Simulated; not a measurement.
# Sn2Sb4H8Br2, r2SCAN: a self-consistent calculation at fixed positions

Program: an electronic-structure code (development build), plane waves with its own PAW datasets. The cell is a known structure type with other elements put in, at an estimated volume. It was generated, and needn't be a real material.

## Input

Lengths are in Å, energies in eV and positions fractional. Keys for the starting density, mixing and convergence are left out.

```yaml
crystal:
  lattice:
    - [0.0, 3.430154, 0.0]
    - [8.948826, -1.715077, 0.0]
    - [-3.91403, 1.715077, -9.034611]
  atoms:
    - { symbol: Sn, position: [0.33668, 0.10714, 0.43378] }
    - { symbol: Sn, position: [0.66332, 0.89286, 0.56622] }
    - { symbol: Sb, position: [0.04659, 0.31008, 0.2169] }
    - { symbol: Sb, position: [0.95341, 0.68992, 0.7831] }
    - { symbol: Sb, position: [0.70494, 0.31292, 0.90304] }
    - { symbol: Sb, position: [0.29506, 0.68708, 0.09696] }
    - { symbol: H, position: [0.2123, 0.0764, 0.6518] }
    - { symbol: H, position: [0.7877, 0.9236, 0.3482] }
    - { symbol: H, position: [0.3195, 0.5075, 0.8685] }
    - { symbol: H, position: [0.6805, 0.4925, 0.1315] }
    - { symbol: H, position: [0.1013, 0.1779, 0.9753] }
    - { symbol: H, position: [0.8987, 0.8221, 0.0247] }
    - { symbol: H, position: [0.4634, 0.139, 0.2122] }
    - { symbol: H, position: [0.5366, 0.861, 0.7878] }
    - { symbol: Br, position: [0.89602, 0.32676, 0.53472] }
    - { symbol: Br, position: [0.10398, 0.67324, 0.46528] }
kpoints:
  mp_grid: { grid: [5, 3, 2], shift: [0.0, 0.5, 0.5] }
magnetization:
  spin_polarized: false
scf:
  occupations: { method: fermi_dirac, width: 0.0117 }
  lower_state_search: "off"
hamiltonian:
  pseudopotentials: { kind: paw }
  xc: r2scan
basis:
  ecutwfc: 500
```

## Result

- Free energy: -43774.9105 eV per cell, -2735.9319 eV per atom (its zero depends on the PAW datasets)
- Energy extrapolated to zero smearing: -43774.9090 eV per cell
- Valence electrons: 110
- k-points at the start of the run: 15
- Spin: not polarised

Electrons near each atom are the smooth valence density's integral over a sphere (radii in Å: Sn 1.40, Sb 1.40, H 0.66, Br 1.40). The spheres may overlap, only waves up to 11 Å⁻¹ are summed, and the values aren't ionic charges.

| Atom | Electrons |
|---|---|
| Sn 1 | 12.31 |
| Sn 2 | 12.31 |
| Sb 3 | 12.90 |
| Sb 4 | 12.90 |
| Sb 5 | 12.87 |
| Sb 6 | 12.87 |
| H 7 | 0.58 |
| H 8 | 0.58 |
| H 9 | 0.52 |
| H 10 | 0.52 |
| H 11 | 0.54 |
| H 12 | 0.54 |
| H 13 | 0.55 |
| H 14 | 0.55 |
| Br 15 | 6.30 |
| Br 16 | 6.30 |

Long-wave Fourier components of the smooth valence density, as its integral over the cell times exp(-iG·r), in electrons:

| h k l | d, Å | Re | Im |
|---|---|---|---|
| 0 0 1 | 9.035 | -4.77 | 0.00 |
| 0 1 0 | 8.211 | -4.57 | 0.00 |
| 0 1 -1 | 7.817 | -9.46 | 0.00 |
| 0 1 1 | 5.144 | -35.3 | 0.00 |
| 0 1 -2 | 4.856 | -5.43 | 0.00 |
| 0 0 2 | 4.517 | 8.92 | 0.00 |
| 0 2 -1 | 4.466 | -12.1 | 0.00 |
| 0 2 0 | 4.106 | -30.2 | 0.00 |
| 0 2 -2 | 3.909 | -0.62 | 0.00 |
| 0 1 2 | 3.425 | 24.5 | 0.00 |
| 1 0 0 | 3.350 | 8.77 | 0.00 |
| 1 -1 1 | 3.350 | 8.77 | 0.00 |
| 0 1 -3 | 3.280 | -19.7 | 0.00 |
| 0 2 1 | 3.279 | -17.3 | 0.00 |

This state isn't known to be the ground state.
